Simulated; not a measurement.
# In3Dy3O3, r2SCAN +U: a self-consistent calculation at fixed positions

Program: an electronic-structure code (development build), plane waves with its own PAW datasets. The cell is a known structure type with other elements put in, then strained and with its atoms displaced. It was generated, and needn't be a real material.

## Input

Lengths are in Å, energies in eV and positions fractional. Keys for the starting density, mixing and convergence are left out.

```yaml
crystal:
  lattice:
    - [3.484928, 6.538507, 0.12758]
    - [-3.445674, 6.515844, 0.049615]
    - [0.039599, 0.051962, 3.648636]
  atoms:
    - { symbol: In, position: [0.220756, 0.728932, 0.097723] }
    - { symbol: In, position: [0.719049, 0.991384, 0.001189] }
    - { symbol: In, position: [0.065862, 0.223584, 0.030697] }
    - { symbol: Dy, position: [0.549669, 0.392308, 0.627164], spin: 5.0 }
    - { symbol: Dy, position: [0.418685, 0.030093, 0.509253], spin: 5.0 }
    - { symbol: Dy, position: [0.025444, 0.56041, 0.500737], spin: 5.0 }
    - { symbol: O, position: [0.274111, 0.388173, 0.971342] }
    - { symbol: O, position: [0.667768, 0.657377, 0.947798] }
    - { symbol: O, position: [0.940179, 0.035927, 0.630463] }
kpoints:
  mp_grid: { grid: [3, 3, 5], shift: [0.5, 0.0, 0.5] }
magnetization:
  spin_polarized: true
scf:
  occupations: { method: fermi_dirac, width: 0.0694 }
hamiltonian:
  pseudopotentials: { kind: paw }
  xc: r2scan
  hubbard:
    sites: [{ species: Dy, l: f, u: 5.42, j: 0.56 }]
    projectors: all-electron-ortho-atomic
basis:
  ecutwfc: 500
```

## Result

- Free energy: -50394.3572 eV per cell, -5599.3730 eV per atom (its zero depends on the PAW datasets)
- Energy extrapolated to zero smearing: -50394.3268 eV per cell
- Valence electrons: 117
- k-points at the start of the run: 23
- Spin: collinear
- Total spin moment of the cell: about 15.2 μB

Electrons near each atom are the smooth valence density's integral over a sphere (radii in Å: In 1.40, Dy 1.40, O 0.95). The spheres may overlap, only waves up to 11 Å⁻¹ are summed, and the values aren't ionic charges. The spin moments are the program's own, from other spheres that don't overlap.

| Atom | Electrons | Spin moment, μB |
|---|---|---|
| In 1 | 11.59 | 0.00 |
| In 2 | 11.75 | 0.02 |
| In 3 | 11.61 | 0.01 |
| Dy 4 | 18.06 | 4.09 |
| Dy 5 | 17.90 | 5.20 |
| Dy 6 | 17.86 | 5.01 |
| O 7 | 5.68 | -0.01 |
| O 8 | 5.45 | -0.02 |
| O 9 | 5.53 | 0.09 |

Long-wave Fourier components of the smooth valence density, as its integral over the cell times exp(-iG·r), in electrons:

| h k l | d, Å | Re | Im |
|---|---|---|---|
| 1 1 0 | 6.525 | -10.1 | 13.9 |
| 1 0 0 | 6.135 | -2.93 | -8.97 |
| 0 1 0 | 6.105 | -2.99 | -7.24 |
| 2 1 0 | 3.694 | -11.2 | 4.93 |
| 1 2 0 | 3.675 | -13.6 | -9.67 |
| 0 0 1 | 3.647 | -7.48 | 10.5 |
| 1 -1 0 | 3.465 | -8.77 | -2.77 |
| 2 2 0 | 3.263 | 18.6 | 11.2 |
| 1 1 1 | 3.222 | 6.44 | 2.22 |
| 1 0 1 | 3.181 | -1.32 | -7.62 |
| 1 1 -1 | 3.147 | 12.3 | -10.6 |
| 0 1 -1 | 3.140 | -3.34 | 8.71 |
| 0 1 1 | 3.122 | 14.9 | -0.43 |
| 1 0 -1 | 3.091 | 17.0 | 11.3 |

This state isn't known to be the ground state. An open f shell has many self-consistent states, and a run often ends in a higher one.
